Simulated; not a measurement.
# HfF6Rb2, r2SCAN: a self-consistent calculation at fixed positions

Program: an electronic-structure code (development build), plane waves with its own PAW datasets. The cell is strained, with displaced atoms. It was generated, and needn't be a real material.

## Input

Lengths are in Å, energies in eV and positions fractional. Keys for the starting density, mixing and convergence are left out.

```yaml
crystal:
  lattice:
    - [5.869969, -0.064379, -0.162307]
    - [-2.990738, 5.430127, 0.132932]
    - [-0.127406, 0.046932, 5.054788]
  atoms:
    - { symbol: Hf, position: [0.994054, 0.99073, 0.989533] }
    - { symbol: F, position: [0.169348, 0.830695, 0.217748] }
    - { symbol: F, position: [0.16123, 0.324483, 0.203594] }
    - { symbol: F, position: [0.667655, 0.834848, 0.215083] }
    - { symbol: F, position: [0.844083, 0.177377, 0.783326] }
    - { symbol: F, position: [0.32506, 0.162357, 0.804003] }
    - { symbol: F, position: [0.814534, 0.658017, 0.804011] }
    - { symbol: Rb, position: [0.333768, 0.665955, 0.692226] }
    - { symbol: Rb, position: [0.646424, 0.33482, 0.317377] }
kpoints:
  mp_grid: { grid: [4, 4, 4], shift: [0.5, 0.0, 0.5] }
magnetization:
  spin_polarized: false
scf:
  occupations: { method: gaussian, width: 0.0121 }
  lower_state_search: "off"
hamiltonian:
  pseudopotentials: { kind: paw }
  xc: r2scan
basis:
  ecutwfc: 500
```

## Result

- Free energy: -27163.0419 eV per cell, -3018.1158 eV per atom (its zero depends on the PAW datasets)
- Energy extrapolated to zero smearing: -27163.0419 eV per cell
- Valence electrons: 86
- k-points at the start of the run: 32
- Spin: not polarised

Electrons near each atom are the smooth valence density's integral over a sphere (radii in Å: Hf 1.40, F 0.96, Rb 1.40). The spheres may overlap, only waves up to 11 Å⁻¹ are summed, and the values aren't ionic charges.

| Atom | Electrons |
|---|---|
| Hf 1 | 24.32 |
| F 2 | 6.75 |
| F 3 | 6.73 |
| F 4 | 6.74 |
| F 5 | 6.76 |
| F 6 | 6.77 |
| F 7 | 6.75 |
| Rb 8 | 7.46 |
| Rb 9 | 7.46 |

Long-wave Fourier components of the smooth valence density, as its integral over the cell times exp(-iG·r), in electrons:

| h k l | d, Å | Re | Im |
|---|---|---|---|
| 0 1 0 | 5.396 | 21.5 | 0.82 |
| 1 -1 0 | 5.197 | 23.1 | -0.43 |
| 1 0 0 | 5.108 | 21.1 | 0.38 |
| 0 0 1 | 5.049 | 27.0 | 1.16 |
| 1 -1 -1 | 3.726 | 22.6 | -1.74 |
| 0 1 1 | 3.720 | 24.4 | 1.30 |
| 1 0 -1 | 3.660 | 25.0 | -1.31 |
| 0 1 -1 | 3.654 | 20.0 | 0.43 |
| 1 0 1 | 3.526 | 20.1 | 1.88 |
| 1 -1 1 | 3.525 | 24.0 | 0.27 |
| 1 -2 0 | 3.095 | 14.9 | -0.46 |
| 1 1 0 | 3.039 | 14.7 | -0.40 |
| 2 -1 0 | 2.932 | 14.0 | 2.60 |
| 0 2 0 | 2.698 | -3.55 | 1.52 |

This state isn't known to be the ground state.
